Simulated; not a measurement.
# ScCo, PBEsol +U: a self-consistent calculation at fixed positions

Program: an electronic-structure code (development build), plane waves with its own PAW datasets. The cell is a known structure type with other elements put in, at an estimated volume. It was generated, and needn't be a real material.

## Input

Lengths are in Å, energies in eV and positions fractional. Keys for the starting density, mixing and convergence are left out.

```yaml
crystal:
  lattice:
    - [3.034782, 0.0, 0.0]
    - [0.0, 3.034782, 0.0]
    - [0.0, 0.0, 3.034782]
  atoms:
    - { symbol: Sc, position: [0.0, 0.0, 0.0] }
    - { symbol: Co, position: [0.5, 0.5, 0.5] }
kpoints:
  mp_grid: { grid: [6, 6, 6], shift: [0.5, 0.5, 0.5] }
magnetization:
  spin_polarized: false
scf:
  occupations: { method: fermi_dirac, width: 0.0442 }
  lower_state_search: "off"
hamiltonian:
  pseudopotentials: { kind: paw }
  xc: pbesol
  hubbard:
    projectors: all-electron-ortho-atomic
    sites: [{ species: Sc, l: d, u_eff: 4.93 }]
basis:
  ecutwfc: 420
```

## Result

- Free energy: -7201.2305 eV per cell, -3600.6153 eV per atom (its zero depends on the PAW datasets)
- Energy extrapolated to zero smearing: -7201.2305 eV per cell
- Valence electrons: 28
- k-points at the start of the run: 10
- Spin: not polarised

Electrons near each atom are the smooth valence density's integral over a sphere (radii in Å: Sc 1.40, Co 1.39). The spheres may overlap, only waves up to 11 Å⁻¹ are summed, and the values aren't ionic charges.

| Atom | Electrons |
|---|---|
| Sc 1 | 9.94 |
| Co 2 | 16.91 |

Eigenvalues of the Hubbard occupation matrices (for one spin):

- Sc 1 3d: 0.15 0.15 0.21 0.21 0.21

Long-wave Fourier components of the smooth valence density, as its integral over the cell times exp(-iG·r), in electrons:

| h k l | d, Å | Re | Im |
|---|---|---|---|
| 0 0 1 | 3.035 | -6.42 | 0.00 |
| 0 1 0 | 3.035 | -6.42 | 0.00 |
| 1 0 0 | 3.035 | -6.42 | 0.00 |
| 0 1 1 | 2.146 | 14.5 | 0.00 |
| 0 1 -1 | 2.146 | 14.5 | 0.00 |
| 1 0 1 | 2.146 | 14.5 | 0.00 |
| 1 0 -1 | 2.146 | 14.5 | 0.00 |
| 1 1 0 | 2.146 | 14.5 | 0.00 |
| 1 -1 0 | 2.146 | 14.5 | 0.00 |
| 1 1 1 | 1.752 | -5.08 | 0.00 |
| 1 1 -1 | 1.752 | -5.08 | 0.00 |
| 1 -1 1 | 1.752 | -5.08 | 0.00 |
| 1 -1 -1 | 1.752 | -5.08 | 0.00 |
| 0 0 2 | 1.517 | 9.59 | 0.00 |

This state isn't known to be the ground state.
